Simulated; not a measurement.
# NiSnMo, a composed functional: a self-consistent calculation at fixed positions

Program: an electronic-structure code (development build), plane waves with its own PAW datasets. The cell is a known structure type with other elements put in, then strained and with its atoms displaced. It was generated, and needn't be a real material.

## Input

Lengths are in Å, energies in eV and positions fractional. Keys for the starting density, mixing and convergence are left out.

```yaml
crystal:
  lattice:
    - [0.008568, 3.184951, 3.094225]
    - [3.020087, 0.063994, 3.038799]
    - [3.070206, 3.179643, 0.013876]
  atoms:
    - { symbol: Ni, position: [0.659004, 0.445314, 0.434436], spin: 2.0 }
    - { symbol: Sn, position: [0.218216, 0.25937, 0.260466] }
    - { symbol: Mo, position: [0.012563, 0.097288, 0.888044], spin: 2.0 }
kpoints:
  mp_grid: { grid: [5, 5, 5], shift: [0, 0, 0] }
magnetization:
  spin_polarized: true
scf:
  occupations: { method: fermi_dirac }
hamiltonian:
  pseudopotentials: { kind: paw }
  xc:
    exchange: pbe
    correlation: pbe
    exx: { coeff: 0.171, omega: 0.314 }
basis:
  ecutwfc: 420
```

## Result

- Free energy: -16817.1606 eV per cell, -5605.7202 eV per atom (its zero depends on the PAW datasets)
- Energy extrapolated to zero smearing: -16817.1327 eV per cell
- Valence electrons: 46
- k-points at the start of the run: 63
- Spin: collinear
- Total spin moment of the cell: about 2.1 μB

Electrons near each atom are the smooth valence density's integral over a sphere (radii in Å: Ni 1.38, Sn 1.40, Mo 1.40). The spheres may overlap, only waves up to 11 Å⁻¹ are summed, and the values aren't ionic charges. The spin moments are the program's own, from other spheres that don't overlap.

| Atom | Electrons | Spin moment, μB |
|---|---|---|
| Ni 1 | 18.08 | 0.30 |
| Sn 2 | 13.17 | -0.01 |
| Mo 3 | 12.73 | 1.33 |

Long-wave Fourier components of the smooth valence density, as its integral over the cell times exp(-iG·r), in electrons:

| h k l | d, Å | Re | Im |
|---|---|---|---|
| 1 1 1 | 3.591 | -5.94 | 13.1 |
| 1 0 0 | 3.579 | 2.97 | 2.60 |
| 0 0 1 | 3.572 | -7.29 | -9.31 |
| 0 1 0 | 3.494 | -6.99 | -19.3 |
| 1 0 1 | 3.149 | 9.71 | -4.19 |
| 1 1 0 | 3.059 | 8.69 | -14.6 |
| 0 1 1 | 3.040 | 9.51 | 11.3 |
| 2 1 1 | 2.219 | 14.5 | -9.53 |
| 1 1 2 | 2.209 | 20.9 | 5.31 |
| 1 0 -1 | 2.171 | 10.8 | -13.0 |
| 0 1 -1 | 2.170 | 18.2 | -5.58 |
| 1 -1 0 | 2.167 | 12.4 | -6.83 |
| 1 2 1 | 2.141 | 20.9 | -1.63 |
| 2 1 2 | 1.907 | -2.59 | 5.19 |

This state isn't known to be the ground state.
